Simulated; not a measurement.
# AgZn, PBE: a self-consistent calculation at fixed positions

Program: an electronic-structure code (development build), plane waves with its own PAW datasets. The cell matches entry 1509567 of the Crystallography Open Database, at 1.070 times its volume per atom.

## Input

Lengths are in Å, energies in eV and positions fractional. Keys for the starting density, mixing and convergence are left out.

```yaml
crystal:
  lattice:
    - [3.158099, 0.0, 0.0]
    - [0.0, 3.158099, 0.0]
    - [0.0, 0.0, 3.158099]
  atoms:
    - { symbol: Ag, position: [0.0, 0.0, 0.0] }
    - { symbol: Zn, position: [0.5, 0.5, 0.5] }
kpoints:
  mp_grid: { grid: [6, 6, 6], shift: [0.5, 0.5, 0.5] }
magnetization:
  spin_polarized: false
scf:
  occupations: { method: gaussian, width: 0.1803 }
  lower_state_search: "off"
hamiltonian:
  pseudopotentials: { kind: paw }
  xc: pbe
basis:
  ecutwfc: 420
```

## Result

- Free energy: -10909.7426 eV per cell, -5454.8713 eV per atom (its zero depends on the PAW datasets)
- Energy extrapolated to zero smearing: -10909.7390 eV per cell
- Valence electrons: 31
- k-points at the start of the run: 10
- Spin: not polarised

Electrons near each atom are the smooth valence density's integral over a sphere (radii in Å: Ag 1.40, Zn 1.40). The spheres may overlap, only waves up to 11 Å⁻¹ are summed, and the values aren't ionic charges.

| Atom | Electrons |
|---|---|
| Ag 1 | 18.17 |
| Zn 2 | 11.34 |

Long-wave Fourier components of the smooth valence density, as its integral over the cell times exp(-iG·r), in electrons:

| h k l | d, Å | Re | Im |
|---|---|---|---|
| 0 0 1 | 3.158 | 4.42 | 0.00 |
| 0 1 0 | 3.158 | 4.42 | 0.00 |
| 1 0 0 | 3.158 | 4.42 | 0.00 |
| 0 1 1 | 2.233 | 16.5 | 0.00 |
| 0 1 -1 | 2.233 | 16.5 | 0.00 |
| 1 0 1 | 2.233 | 16.5 | 0.00 |
| 1 0 -1 | 2.233 | 16.5 | 0.00 |
| 1 1 0 | 2.233 | 16.5 | 0.00 |
| 1 -1 0 | 2.233 | 16.5 | 0.00 |
| 1 1 1 | 1.823 | 1.39 | 0.00 |
| 1 1 -1 | 1.823 | 1.39 | 0.00 |
| 1 -1 1 | 1.823 | 1.39 | 0.00 |
| 1 -1 -1 | 1.823 | 1.39 | 0.00 |
| 0 0 2 | 1.579 | 10.8 | 0.00 |

This state isn't known to be the ground state.
